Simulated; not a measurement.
# Ge2C4OH6, r2SCAN: a self-consistent calculation at fixed positions

Program: an electronic-structure code (development build), plane waves with its own PAW datasets. The system is an isolated atom, molecule or cluster in a periodic box.

## Input

Lengths are in Å, energies in eV and positions fractional. Keys for the starting density, mixing and convergence are left out.

```yaml
crystal:
  lattice:
    - [17.176605, 0.0, 0.0]
    - [0.0, 13.162068, 0.0]
    - [0.0, 0.0, 14.591718]
  atoms:
    - { symbol: Ge, position: [0.532855389, 0.520391659, 0.425619814] }
    - { symbol: C, position: [0.446388604, 0.541050637, 0.390168376] }
    - { symbol: C, position: [0.364474199, 0.563871254, 0.371536028] }
    - { symbol: Ge, position: [0.652406064, 0.480413563, 0.502589881] }
    - { symbol: C, position: [0.318693286, 0.561060769, 0.461758989] }
    - { symbol: C, position: [0.29883777, 0.571194665, 0.538837855] }
    - { symbol: O, position: [0.280523257, 0.568460786, 0.639853135] }
    - { symbol: H, position: [0.357714939, 0.633914883, 0.33823414] }
    - { symbol: H, position: [0.339201283, 0.508043695, 0.330217258] }
    - { symbol: H, position: [0.65688217, 0.533949412, 0.591498178] }
    - { symbol: H, position: [0.719476743, 0.516032407, 0.445392753] }
    - { symbol: H, position: [0.662278394, 0.366085117, 0.515037724] }
    - { symbol: H, position: [0.329794866, 0.548147629, 0.669782742] }
kpoints:
  mp_grid: { grid: [1, 1, 1], shift: [0.0, 0.0, 0.0] }
magnetization:
  spin_polarized: false
scf:
  occupations: { method: fermi_dirac }
  lower_state_search: "off"
hamiltonian:
  pseudopotentials: { kind: paw }
  xc: r2scan
basis:
  ecutwfc: 500
```

## Result

- Free energy: -10266.6969 eV per cell, -789.7459 eV per atom (its zero depends on the PAW datasets)
- Energy extrapolated to zero smearing: -10266.6969 eV per cell
- Valence electrons: 56
- k-points at the start of the run: 1
- Spin: not polarised

Electrons near each atom are the smooth valence density's integral over a sphere (radii in Å: Ge 1.40, C 1.06, O 0.95, H 0.66). The spheres may overlap, only waves up to 11 Å⁻¹ are summed, and the values aren't ionic charges.

| Atom | Electrons |
|---|---|
| Ge 1 | 13.64 |
| C 2 | 4.20 |
| C 3 | 4.75 |
| Ge 4 | 13.51 |
| C 5 | 4.59 |
| C 6 | 4.51 |
| O 7 | 5.81 |
| H 8 | 0.93 |
| H 9 | 0.94 |
| H 10 | 0.72 |
| H 11 | 0.71 |
| H 12 | 0.69 |
| H 13 | 0.99 |

Long-wave Fourier components of the smooth valence density, as its integral over the cell times exp(-iG·r), in electrons:

| h k l | d, Å | Re | Im |
|---|---|---|---|
| 1 0 0 | 17.177 | -34.5 | -3.32 |
| 0 0 1 | 14.592 | -47.3 | -7.30 |
| 0 1 0 | 13.162 | -52.0 | 8.88 |
| 1 0 1 | 11.121 | 31.4 | 8.74 |
| 1 0 -1 | 11.121 | 27.6 | -10.6 |
| 1 1 0 | 10.447 | 41.3 | -2.69 |
| 1 -1 0 | 10.447 | 23.5 | 6.45 |
| 0 1 1 | 9.773 | 45.0 | 0.66 |
| 0 1 -1 | 9.773 | 43.1 | -13.3 |
| 2 0 0 | 8.588 | -3.42 | -4.11 |
| 1 1 1 | 8.495 | -38.6 | -3.12 |
| 1 1 -1 | 8.495 | -31.0 | 13.4 |
| 1 -1 1 | 8.495 | -20.6 | -11.4 |
| 1 -1 -1 | 8.495 | -20.9 | 8.42 |

This state isn't known to be the ground state.
